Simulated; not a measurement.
# Er2Cs2Se6Ag2, a composed functional: a self-consistent calculation at fixed positions

Program: an electronic-structure code (development build), plane waves with its own PAW datasets. The cell is a known structure type with other elements put in, at an estimated volume. It was generated, and needn't be a real material.

## Input

Lengths are in Å, energies in eV and positions fractional. Keys for the starting density, mixing and convergence are left out.

```yaml
crystal:
  lattice:
    - [4.223312, 0.0, 0.0]
    - [2.111656, -8.112994, 0.0]
    - [0.0, 0.0, -11.13885]
  atoms:
    - { symbol: Er, position: [0.0, 0.0, 0.0] }
    - { symbol: Er, position: [0.0, 0.0, 0.5] }
    - { symbol: Cs, position: [0.74114, 0.51772, 0.75] }
    - { symbol: Cs, position: [0.25886, 0.48228, 0.25] }
    - { symbol: Se, position: [0.38191, 0.23618, 0.94343] }
    - { symbol: Se, position: [0.61809, 0.76382, 0.44343] }
    - { symbol: Se, position: [0.61809, 0.76382, 0.05657] }
    - { symbol: Se, position: [0.38191, 0.23618, 0.55657] }
    - { symbol: Se, position: [0.05438, 0.89124, 0.75] }
    - { symbol: Se, position: [0.94562, 0.10876, 0.25] }
    - { symbol: Ag, position: [0.4595, 0.081, 0.75] }
    - { symbol: Ag, position: [0.5405, 0.919, 0.25] }
kpoints:
  mp_grid: { grid: [5, 3, 2], shift: [0.0, 0.0, 0.5] }
magnetization:
  spin_polarized: false
scf:
  occupations: { method: fermi_dirac, width: 0.1419 }
  lower_state_search: "off"
hamiltonian:
  pseudopotentials: { kind: paw }
  xc: { exchange: rpbe, correlation: lda }
basis:
  ecutwfc: 420
```

## Result

- Free energy: -84239.1943 eV per cell, -7019.9329 eV per atom (its zero depends on the PAW datasets)
- Energy extrapolated to zero smearing: -84238.1895 eV per cell
- Valence electrons: 196
- k-points at the start of the run: 8
- Spin: not polarised

Electrons near each atom are the smooth valence density's integral over a sphere (radii in Å: Er 1.40, Cs 1.40, Se 1.40, Ag 1.40). The spheres may overlap, only waves up to 11 Å⁻¹ are summed, and the values aren't ionic charges.

| Atom | Electrons |
|---|---|
| Er 1 | 19.89 |
| Er 2 | 19.89 |
| Cs 3 | 6.73 |
| Cs 4 | 6.73 |
| Se 5 | 15.08 |
| Se 6 | 15.08 |
| Se 7 | 15.08 |
| Se 8 | 15.08 |
| Se 9 | 15.10 |
| Se 10 | 15.10 |
| Ag 11 | 18.23 |
| Ag 12 | 18.23 |

Long-wave Fourier components of the smooth valence density, as its integral over the cell times exp(-iG·r), in electrons:

| h k l | d, Å | Re | Im |
|---|---|---|---|
| 0 1 0 | 8.113 | 85.7 | 0.00 |
| 0 1 1 | 6.558 | 17.1 | 0.00 |
| 0 1 -1 | 6.558 | -17.1 | 0.00 |
| 0 0 2 | 5.569 | 6.88 | 0.00 |
| 0 1 2 | 4.592 | 1.55 | 0.00 |
| 0 1 -2 | 4.592 | 1.55 | 0.00 |
| 1 0 0 | 4.087 | -9.30 | 0.00 |
| 1 1 0 | 4.087 | -9.30 | 0.00 |
| 0 2 0 | 4.056 | 13.4 | 0.00 |
| 1 0 1 | 3.837 | 18.7 | 0.00 |
| 1 0 -1 | 3.837 | -18.7 | 0.00 |
| 1 1 1 | 3.837 | -18.7 | 0.00 |
| 1 1 -1 | 3.837 | 18.7 | 0.00 |
| 0 2 1 | 3.812 | 5.18 | 0.00 |

This state isn't known to be the ground state.
